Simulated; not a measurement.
# CrKP2S7, r2SCAN: a self-consistent calculation at fixed positions

Program: an electronic-structure code (development build), plane waves with its own PAW datasets. The cell is strained, with displaced atoms. It was generated, and needn't be a real material.

## Input

Lengths are in Å, energies in eV and positions fractional. Keys for the starting density, mixing and convergence are left out.

```yaml
crystal:
  lattice:
    - [4.351325, 4.936313, -0.009139]
    - [4.116313, -4.727541, -0.107122]
    - [0.955871, -0.042367, -6.179483]
  atoms:
    - { symbol: Cr, position: [0.510111, 0.499553, 0.991683] }
    - { symbol: K, position: [0.109031, 0.911432, 0.498775] }
    - { symbol: P, position: [0.071381, 0.352312, 0.912746] }
    - { symbol: P, position: [0.625182, 0.965511, 0.07556] }
    - { symbol: S, position: [0.819795, 0.480486, 0.798893] }
    - { symbol: S, position: [0.503561, 0.183997, 0.223404] }
    - { symbol: S, position: [0.5107, 0.86855, 0.822871] }
    - { symbol: S, position: [0.155809, 0.488597, 0.173103] }
    - { symbol: S, position: [0.304349, 0.375551, 0.713409] }
    - { symbol: S, position: [0.644924, 0.692462, 0.305113] }
    - { symbol: S, position: [0.965705, 0.03137, 0.998673] }
kpoints:
  mp_grid: { grid: [3, 3, 3], shift: [0.0, 0.5, 0.5] }
magnetization:
  spin_polarized: false
scf:
  occupations: { method: fermi_dirac }
  lower_state_search: "off"
hamiltonian:
  pseudopotentials: { kind: paw }
  xc: r2scan
basis:
  ecutwfc: 500
```

## Result

- Free energy: -12788.9514 eV per cell, -1162.6319 eV per atom (its zero depends on the PAW datasets)
- Energy extrapolated to zero smearing: -12788.8171 eV per cell
- Valence electrons: 75
- k-points at the start of the run: 14
- Spin: not polarised

Electrons near each atom are the smooth valence density's integral over a sphere (radii in Å: Cr 1.40, K 1.40, P 1.39, S 1.32). The spheres may overlap, only waves up to 11 Å⁻¹ are summed, and the values aren't ionic charges.

| Atom | Electrons |
|---|---|
| Cr 1 | 13.44 |
| K 2 | 7.80 |
| P 3 | 5.99 |
| P 4 | 5.61 |
| S 5 | 5.49 |
| S 6 | 5.61 |
| S 7 | 5.57 |
| S 8 | 5.48 |
| S 9 | 5.69 |
| S 10 | 5.34 |
| S 11 | 5.56 |

Long-wave Fourier components of the smooth valence density, as the integral over the cell of the density times exp(-iG·r), in electrons:

| h k l | d, Å | Re | Im |
|---|---|---|---|
| 1 0 0 | 6.480 | -10.9 | -1.78 |
| 0 0 1 | 6.165 | 20.5 | 0.88 |
| 0 1 0 | 6.156 | -9.64 | 0.08 |
| 1 -1 0 | 4.827 | 14.5 | 3.00 |
| 1 0 1 | 4.748 | -10.2 | 9.05 |
| 0 1 1 | 4.689 | -10.6 | -9.99 |
| 1 0 -1 | 4.229 | -13.1 | 3.03 |
| 1 1 0 | 4.171 | 4.60 | -0.74 |
| 0 1 -1 | 4.085 | -13.7 | -2.17 |
| 1 -1 -1 | 3.841 | 6.75 | 10.8 |
| 1 -1 1 | 3.761 | 4.93 | 10.7 |
| 1 1 1 | 3.758 | 9.07 | 0.96 |
| 2 0 0 | 3.240 | 14.4 | -10.6 |
| 1 1 -1 | 3.214 | -1.94 | -0.14 |

This state isn't known to be the ground state. Spin polarisation was switched off, and a magnetic state may lie much lower.
